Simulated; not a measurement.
# Se4F8, a composed functional: a self-consistent calculation at fixed positions

Program: an electronic-structure code (development build), plane waves with its own PAW datasets. The cell is a known structure type with other elements put in, at an estimated volume. It was generated, and needn't be a real material.

## Input

Lengths are in Å, energies in eV and positions fractional. Keys for the starting density, mixing and convergence are left out.

```yaml
crystal:
  lattice:
    - [5.920483, 0.0, 0.0]
    - [0.0, 5.920483, 0.0]
    - [0.0, 0.0, 5.920483]
  atoms:
    - { symbol: Se, position: [0.0, 0.0, 0.0] }
    - { symbol: Se, position: [0.5, 0.0, 0.5] }
    - { symbol: Se, position: [0.5, 0.5, 0.0] }
    - { symbol: Se, position: [0.0, 0.5, 0.5] }
    - { symbol: F, position: [0.344, 0.344, 0.344] }
    - { symbol: F, position: [0.156, 0.656, 0.844] }
    - { symbol: F, position: [0.844, 0.156, 0.656] }
    - { symbol: F, position: [0.656, 0.844, 0.156] }
    - { symbol: F, position: [0.658, 0.658, 0.658] }
    - { symbol: F, position: [0.842, 0.342, 0.158] }
    - { symbol: F, position: [0.158, 0.842, 0.342] }
    - { symbol: F, position: [0.342, 0.158, 0.842] }
kpoints:
  mp_grid: { grid: [3, 3, 3], shift: [0.0, 0.0, 0.0] }
magnetization:
  spin_polarized: false
scf:
  occupations: { method: fermi_dirac }
  lower_state_search: "off"
hamiltonian:
  pseudopotentials: { kind: paw }
  xc:
    exchange: { pbe: { weight: 1.0, kappa: 1.026, mu: 0.1071 } }
    correlation: pbesol
basis:
  ecutwfc: 420
```

## Result

- Free energy: -28038.1682 eV per cell, -2336.5140 eV per atom (its zero depends on the PAW datasets)
- Energy extrapolated to zero smearing: -28038.0371 eV per cell
- Valence electrons: 120
- k-points at the start of the run: 4
- Spin: not polarised

Electrons near each atom are the smooth valence density's integral over a sphere (radii in Å: Se 1.40, F 0.96). The spheres may overlap, only waves up to 11 Å⁻¹ are summed, and the values aren't ionic charges.

| Atom | Electrons |
|---|---|
| Se 1 | 14.29 |
| Se 2 | 14.29 |
| Se 3 | 14.29 |
| Se 4 | 14.29 |
| F 5 | 6.51 |
| F 6 | 6.51 |
| F 7 | 6.51 |
| F 8 | 6.51 |
| F 9 | 6.51 |
| F 10 | 6.51 |
| F 11 | 6.51 |
| F 12 | 6.51 |

Long-wave Fourier components of the smooth valence density, as its integral over the cell times exp(-iG·r), in electrons:

| h k l | d, Å | Re | Im |
|---|---|---|---|
| 0 1 1 | 4.186 | 0.00 | 0.12 |
| 0 1 -1 | 4.186 | 0.00 | 0.12 |
| 1 0 1 | 4.186 | 0.00 | 0.12 |
| 1 0 -1 | 4.186 | 0.00 | -0.12 |
| 1 1 0 | 4.186 | 0.00 | 0.12 |
| 1 -1 0 | 4.186 | 0.00 | 0.12 |
| 1 1 1 | 3.418 | 38.0 | -0.33 |
| 1 1 -1 | 3.418 | 38.0 | 0.33 |
| 1 -1 1 | 3.418 | 38.0 | 0.33 |
| 1 -1 -1 | 3.418 | 38.0 | -0.33 |
| 0 0 2 | 2.960 | 25.5 | 0.00 |
| 0 2 0 | 2.960 | 25.5 | 0.00 |
| 2 0 0 | 2.960 | 25.5 | 0.00 |
| 0 1 2 | 2.648 | 0.00 | -0.30 |

This state isn't known to be the ground state.
